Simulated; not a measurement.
# MnO5S2, a composed functional: a self-consistent calculation at fixed positions

Program: an electronic-structure code (development build), plane waves with its own PAW datasets. The system is an isolated atom, molecule or cluster in a periodic box.

## Input

Lengths are in Å, energies in eV and positions fractional. Keys for the starting density, mixing and convergence are left out.

```yaml
crystal:
  lattice:
    - [15.593948, 0.0, 0.0]
    - [0.0, 15.593948, 0.0]
    - [0.0, 0.0, 15.593948]
  atoms:
    - { symbol: Mn, position: [0.5, 0.5, 0.5] }
    - { symbol: O, position: [0.5, 0.630791165, 0.525825582] }
    - { symbol: S, position: [0.5, 0.683107631, 0.611317163] }
    - { symbol: O, position: [0.5, 0.630791165, 0.696808745] }
    - { symbol: O, position: [0.5, 0.369208835, 0.474174418] }
    - { symbol: S, position: [0.5, 0.316892369, 0.388682837] }
    - { symbol: O, position: [0.5, 0.369208835, 0.303191255] }
    - { symbol: O, position: [0.414382667, 0.745364225, 0.611317163] }
kpoints:
  mp_grid: { grid: [1, 1, 1], shift: [0.0, 0.0, 0.0] }
magnetization:
  spin_polarized: false
scf:
  occupations: { method: methfessel_paxton, width: 0.0325 }
  lower_state_search: "off"
hamiltonian:
  pseudopotentials: { kind: paw }
  xc: { exchange: { pbe: 0.35, slater: 0.65 }, correlation: vwn5 }
basis:
  ecutwfc: 420
```

## Result

- Free energy: -8443.4387 eV per cell, -1055.4298 eV per atom (its zero depends on the PAW datasets)
- Energy extrapolated to zero smearing: -8443.4329 eV per cell
- Valence electrons: 57
- k-points at the start of the run: 1
- Spin: not polarised

Electrons near each atom are the smooth valence density's integral over a sphere (radii in Å: Mn 1.40, O 0.95, S 1.32). The spheres may overlap, only waves up to 11 Å⁻¹ are summed, and the values aren't ionic charges.

| Atom | Electrons |
|---|---|
| Mn 1 | 13.90 |
| O 2 | 5.75 |
| S 3 | 7.30 |
| O 4 | 5.67 |
| O 5 | 5.73 |
| S 6 | 6.65 |
| O 7 | 5.64 |
| O 8 | 5.55 |

Long-wave Fourier components of the smooth valence density, as its integral over the cell times exp(-iG·r), in electrons:

| h k l | d, Å | Re | Im |
|---|---|---|---|
| 0 0 1 | 15.594 | -43.5 | 4.01 |
| 0 1 0 | 15.594 | -35.6 | 6.23 |
| 1 0 0 | 15.594 | -55.1 | -3.17 |
| 0 1 1 | 11.027 | 8.31 | -4.80 |
| 0 1 -1 | 11.027 | 48.3 | -4.55 |
| 1 0 1 | 11.027 | 44.0 | -1.00 |
| 1 0 -1 | 11.027 | 40.0 | 5.78 |
| 1 1 0 | 11.027 | 38.1 | -5.20 |
| 1 -1 0 | 11.027 | 31.9 | 5.31 |
| 1 1 1 | 9.003 | -11.2 | 5.99 |
| 1 1 -1 | 9.003 | -49.2 | 1.82 |
| 1 -1 1 | 9.003 | -44.5 | -5.88 |
| 1 -1 -1 | 9.003 | -6.37 | -2.10 |
| 0 0 2 | 7.797 | 18.2 | -5.81 |

This state isn't known to be the ground state.
